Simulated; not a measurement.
# SrCo4, PBEsol with spin-orbit coupling: a self-consistent calculation at fixed positions

Program: an electronic-structure code (development build), plane waves with its own PAW datasets. The cell is a known structure type with other elements put in, at an estimated volume. It was generated, and needn't be a real material.

## Input

Lengths are in Å, energies in eV and positions fractional. Keys for the starting density, mixing and convergence are left out.

```yaml
crystal:
  lattice:
    - [0.0, 4.084853, 0.0]
    - [4.084853, 0.0, 0.0]
    - [2.042426, 2.042426, -4.945064]
  atoms:
    - { symbol: Sr, position: [0.0, 0.0, 0.0] }
    - { symbol: Co, position: [0.38, 0.38, 0.24], spin: 3, spin_axis: [0.35664, 0.35664, -0.86349] }
    - { symbol: Co, position: [0.62, 0.62, 0.76], spin: 3, spin_axis: [0.35664, 0.35664, -0.86349] }
    - { symbol: Co, position: [0.75, 0.25, 0.5], spin: 3, spin_axis: [0.35664, 0.35664, -0.86349] }
    - { symbol: Co, position: [0.25, 0.75, 0.5], spin: 3, spin_axis: [0.35664, 0.35664, -0.86349] }
kpoints:
  mp_grid: { grid: [5, 5, 4], shift: [0.5, 0.5, 0.5] }
magnetization:
  noncollinear: true
  spin_orbit: true
scf:
  occupations: { method: fermi_dirac }
hamiltonian:
  pseudopotentials: { kind: paw_fr }
  xc: pbesol
basis:
  ecutwfc: 420
```

## Result

- Free energy: -23864.0101 eV per cell, -4772.8020 eV per atom (its zero depends on the PAW datasets)
- Energy extrapolated to zero smearing: -23863.9230 eV per cell
- Valence electrons: 78
- k-points at the start of the run: 30
- Spin: spinor wavefunctions
- Total spin moment of the cell: about (0.5, 0.5, -6.4) μB

Electrons near each atom are the smooth valence density's integral over a sphere (radii in Å: Sr 1.40, Co 1.39). The spheres may overlap, only waves up to 11 Å⁻¹ are summed, and the values aren't ionic charges. The spin moments are the program's own, under a smooth weight round each atom that overlaps its neighbours', so an atom can show some of a neighbour's spin and they needn't add up to the total.

| Atom | Electrons | Spin moment (x, y, z), μB |
|---|---|---|
| Sr 1 | 8.25 | 0.00, 0.00, 0.06 |
| Co 2 | 16.68 | 0.12, 0.12, -1.61 |
| Co 3 | 16.68 | 0.12, 0.12, -1.61 |
| Co 4 | 16.54 | 0.12, 0.12, -1.67 |
| Co 5 | 16.54 | 0.12, 0.12, -1.67 |

Long-wave Fourier components of the smooth valence density, as its integral over the cell times exp(-iG·r), in electrons:

| h k l | d, Å | Re | Im |
|---|---|---|---|
| 0 0 1 | 4.945 | -21.0 | 0.00 |
| 0 1 0 | 3.776 | -14.4 | 0.00 |
| 1 0 0 | 3.776 | -14.4 | 0.00 |
| 0 1 1 | 3.776 | -14.4 | 0.00 |
| 1 0 1 | 3.776 | -14.4 | 0.00 |
| 1 -1 0 | 2.888 | 4.44 | 0.00 |
| 1 1 1 | 2.888 | 4.44 | 0.00 |
| 0 1 -1 | 2.565 | 18.4 | 0.00 |
| 1 0 -1 | 2.565 | 18.4 | 0.00 |
| 0 1 2 | 2.565 | 18.4 | 0.00 |
| 1 0 2 | 2.565 | 18.4 | 0.00 |
| 1 1 0 | 2.494 | 27.5 | 0.00 |
| 1 -1 1 | 2.494 | 27.5 | 0.00 |
| 1 -1 -1 | 2.494 | 27.5 | 0.00 |

This state isn't known to be the ground state.
